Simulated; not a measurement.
# Cs2Lu2Cd2Se6, r2SCAN: a self-consistent calculation at fixed positions

Program: an electronic-structure code (development build), plane waves with its own PAW datasets. The cell is a known structure type with other elements put in, then strained and with its atoms displaced. It was generated, and needn't be a real material.

## Input

Lengths are in Å, energies in eV and positions fractional. Keys for the starting density, mixing and convergence are left out.

```yaml
crystal:
  lattice:
    - [4.334874, 0.083035, -0.044731]
    - [2.010102, -8.058899, 0.017724]
    - [0.117485, 0.05557, -10.898288]
  atoms:
    - { symbol: Cs, position: [0.752641, 0.514531, 0.254644] }
    - { symbol: Cs, position: [0.252177, 0.506787, 0.753016] }
    - { symbol: Lu, position: [0.958511, 0.016787, 0.503034] }
    - { symbol: Lu, position: [0.002014, 0.990101, 0.997174] }
    - { symbol: Cd, position: [0.449794, 0.079518, 0.245999] }
    - { symbol: Cd, position: [0.54268, 0.915095, 0.750233] }
    - { symbol: Se, position: [0.382164, 0.245178, 0.463528] }
    - { symbol: Se, position: [0.662335, 0.753008, 0.960409] }
    - { symbol: Se, position: [0.622579, 0.752048, 0.548559] }
    - { symbol: Se, position: [0.345773, 0.252825, 0.035359] }
    - { symbol: Se, position: [0.049219, 0.869575, 0.248381] }
    - { symbol: Se, position: [0.926241, 0.131578, 0.749494] }
kpoints:
  mp_grid: { grid: [4, 3, 2], shift: [0.5, 0.0, 0.0] }
magnetization:
  spin_polarized: false
scf:
  occupations: { method: gaussian, width: 0.1851 }
  lower_state_search: "off"
hamiltonian:
  pseudopotentials: { kind: paw }
  xc: r2scan
basis:
  ecutwfc: 500
```

## Result

- Free energy: -90282.2588 eV per cell, -7523.5216 eV per atom (its zero depends on the PAW datasets)
- Energy extrapolated to zero smearing: -90282.2588 eV per cell
- Valence electrons: 204
- k-points at the start of the run: 12
- Spin: not polarised

Electrons near each atom are the smooth valence density's integral over a sphere (radii in Å: Cs 1.40, Lu 1.40, Cd 1.40, Se 1.40). The spheres may overlap, only waves up to 11 Å⁻¹ are summed, and the values aren't ionic charges.

| Atom | Electrons |
|---|---|
| Cs 1 | 6.68 |
| Cs 2 | 6.70 |
| Lu 3 | 22.66 |
| Lu 4 | 22.66 |
| Cd 5 | 18.69 |
| Cd 6 | 18.76 |
| Se 7 | 15.06 |
| Se 8 | 15.09 |
| Se 9 | 15.06 |
| Se 10 | 15.00 |
| Se 11 | 15.07 |
| Se 12 | 15.08 |

Long-wave Fourier components of the smooth valence density, as its integral over the cell times exp(-iG·r), in electrons:

| h k l | d, Å | Re | Im |
|---|---|---|---|
| 0 0 1 | 10.896 | 0.81 | 2.44 |
| 0 1 0 | 8.096 | 85.2 | 0.47 |
| 0 1 -1 | 6.528 | 10.7 | 3.31 |
| 0 1 1 | 6.469 | -10.6 | 4.32 |
| 0 0 2 | 5.448 | 17.6 | -1.90 |
| 0 1 -2 | 4.540 | 4.10 | -2.19 |
| 0 1 2 | 4.500 | 6.05 | -4.56 |
| 1 0 0 | 4.225 | -0.57 | 6.72 |
| 1 1 0 | 4.145 | -8.37 | 5.64 |
| 0 2 0 | 4.048 | 10.9 | -1.89 |
| 1 0 1 | 3.970 | -14.3 | -6.54 |
| 1 0 -1 | 3.910 | 23.7 | -4.43 |
| 1 1 1 | 3.897 | 12.8 | 0.37 |
| 1 1 -1 | 3.852 | -20.0 | -2.44 |

This state isn't known to be the ground state.
